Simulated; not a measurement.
# Pd3Lu, r2SCAN: a self-consistent calculation at fixed positions

Program: an electronic-structure code (development build), plane waves with its own PAW datasets. The cell is a crystal's, with a point defect. It was generated, and needn't be a real material.

## Input

Lengths are in Å, energies in eV and positions fractional. Keys for the starting density, mixing and convergence are left out.

```yaml
crystal:
  lattice:
    - [4.035368, -0.002782, -0.01023]
    - [-0.002782, 3.996363, 0.050887]
    - [-0.01023, 0.050887, 3.892126]
  atoms:
    - { symbol: Pd, position: [0.98487, 0.44015, 0.527152] }
    - { symbol: Lu, position: [0.483246, 0.065341, 0.467823] }
    - { symbol: Pd, position: [0.51983, 0.518649, 6.3e-05] }
    - { symbol: Pd, position: [0.033022, 0.05364, 0.986892] }
kpoints:
  mp_grid: { grid: [5, 5, 5], shift: [0.5, 0.0, 0.5] }
magnetization:
  spin_polarized: false
scf:
  occupations: { method: gaussian, width: 0.0612 }
  lower_state_search: "off"
hamiltonian:
  pseudopotentials: { kind: paw }
  xc: r2scan
basis:
  ecutwfc: 500
```

## Result

- Free energy: -35702.9337 eV per cell, -8925.7334 eV per atom (its zero depends on the PAW datasets)
- Energy extrapolated to zero smearing: -35702.9328 eV per cell
- Valence electrons: 79
- k-points at the start of the run: 63
- Spin: not polarised

Electrons near each atom are the smooth valence density's integral over a sphere (radii in Å: Pd 1.40, Lu 1.40). The spheres may overlap, only waves up to 11 Å⁻¹ are summed, and the values aren't ionic charges.

| Atom | Electrons |
|---|---|
| Pd 1 | 17.75 |
| Lu 2 | 23.33 |
| Pd 3 | 17.57 |
| Pd 4 | 17.69 |

Long-wave Fourier components of the smooth valence density, as the integral over the cell of the density times exp(-iG·r), in electrons:

| h k l | d, Å | Re | Im |
|---|---|---|---|
| 1 0 0 | 4.035 | -5.95 | -1.93 |
| 0 1 0 | 3.995 | 4.44 | -16.1 |
| 0 0 1 | 3.891 | -5.21 | -0.49 |
| 1 -1 0 | 2.841 | -2.96 | -3.80 |
| 1 1 0 | 2.837 | -5.42 | -8.52 |
| 0 1 1 | 2.824 | -5.66 | 4.27 |
| 1 0 -1 | 2.808 | 5.40 | -6.31 |
| 1 0 1 | 2.794 | 4.71 | 5.80 |
| 0 1 -1 | 2.752 | -4.93 | 11.9 |
| 1 -1 -1 | 2.319 | 40.8 | 3.77 |
| 1 1 1 | 2.309 | 39.6 | -4.96 |
| 1 1 -1 | 2.277 | 35.2 | -8.86 |
| 1 -1 1 | 2.271 | 36.0 | 7.18 |
| 2 0 0 | 2.018 | 33.9 | -0.83 |

This state isn't known to be the ground state.
